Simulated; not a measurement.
# Co4Sc2, r2SCANh: a self-consistent calculation at fixed positions

Program: an electronic-structure code (development build), plane waves with its own PAW datasets. The cell is a known structure type with other elements put in, at an estimated volume. It was generated, and needn't be a real material.

## Input

Lengths are in Å, energies in eV and positions fractional. Keys for the starting density, mixing and convergence are left out.

```yaml
crystal:
  lattice:
    - [0.0, 3.409442, 3.409442]
    - [3.409442, 0.0, 3.409442]
    - [3.409442, 3.409442, 0.0]
  atoms:
    - { symbol: Co, position: [0.625, 0.625, 0.625] }
    - { symbol: Co, position: [0.125, 0.625, 0.625] }
    - { symbol: Co, position: [0.625, 0.625, 0.125] }
    - { symbol: Co, position: [0.625, 0.125, 0.625] }
    - { symbol: Sc, position: [0.0, 0.0, 0.0] }
    - { symbol: Sc, position: [0.25, 0.25, 0.25] }
kpoints:
  mp_grid: { grid: [3, 3, 3], shift: [0, 0, 0] }
magnetization:
  spin_polarized: false
scf:
  occupations: { method: gaussian, width: 0.0143 }
hamiltonian:
  pseudopotentials: { kind: paw }
  xc: r2scanh
basis:
  ecutwfc: 500
```

## Result

The hybrid ran on the mesh above. Its free energy and density were then corrected to a 5×5×5 mesh, by adding the change that an r2SCAN run showed between the two meshes.

- Free energy: -24801.1810 eV per cell, -4133.5302 eV per atom (its zero depends on the PAW datasets)
- Valence electrons: 90
- k-points at the start of the run: 4
- Spin: not polarised

Electrons near each atom are the smooth valence density's integral over a sphere (radii in Å: Co 1.39, Sc 1.40). The spheres may overlap, only waves up to 11 Å⁻¹ are summed, and the values aren't ionic charges.

| Atom | Electrons |
|---|---|
| Co 1 | 17.11 |
| Co 2 | 17.11 |
| Co 3 | 17.11 |
| Co 4 | 17.11 |
| Sc 5 | 9.72 |
| Sc 6 | 9.72 |

Long-wave Fourier components of the smooth valence density, as its integral over the cell times exp(-iG·r), in electrons:

| h k l | d, Å | Re | Im |
|---|---|---|---|
| 0 0 1 | 3.937 | -12.4 | 12.4 |
| 0 1 0 | 3.937 | -12.4 | 12.4 |
| 1 0 0 | 3.937 | -12.4 | 12.4 |
| 1 1 1 | 3.937 | -12.4 | -12.4 |
| 0 1 -1 | 2.411 | 10.1 | 0.00 |
| 1 0 -1 | 2.411 | 10.1 | 0.00 |
| 1 1 2 | 2.411 | 10.1 | 0.00 |
| 1 -1 0 | 2.411 | 10.1 | 0.00 |
| 1 2 1 | 2.411 | 10.1 | 0.00 |
| 2 1 1 | 2.411 | 10.1 | 0.00 |
| 0 1 2 | 2.056 | 18.1 | 18.1 |
| 0 2 1 | 2.056 | 18.1 | 18.1 |
| 1 0 2 | 2.056 | 18.1 | 18.1 |
| 1 1 -1 | 2.056 | 18.1 | -18.1 |

This state isn't known to be the ground state.
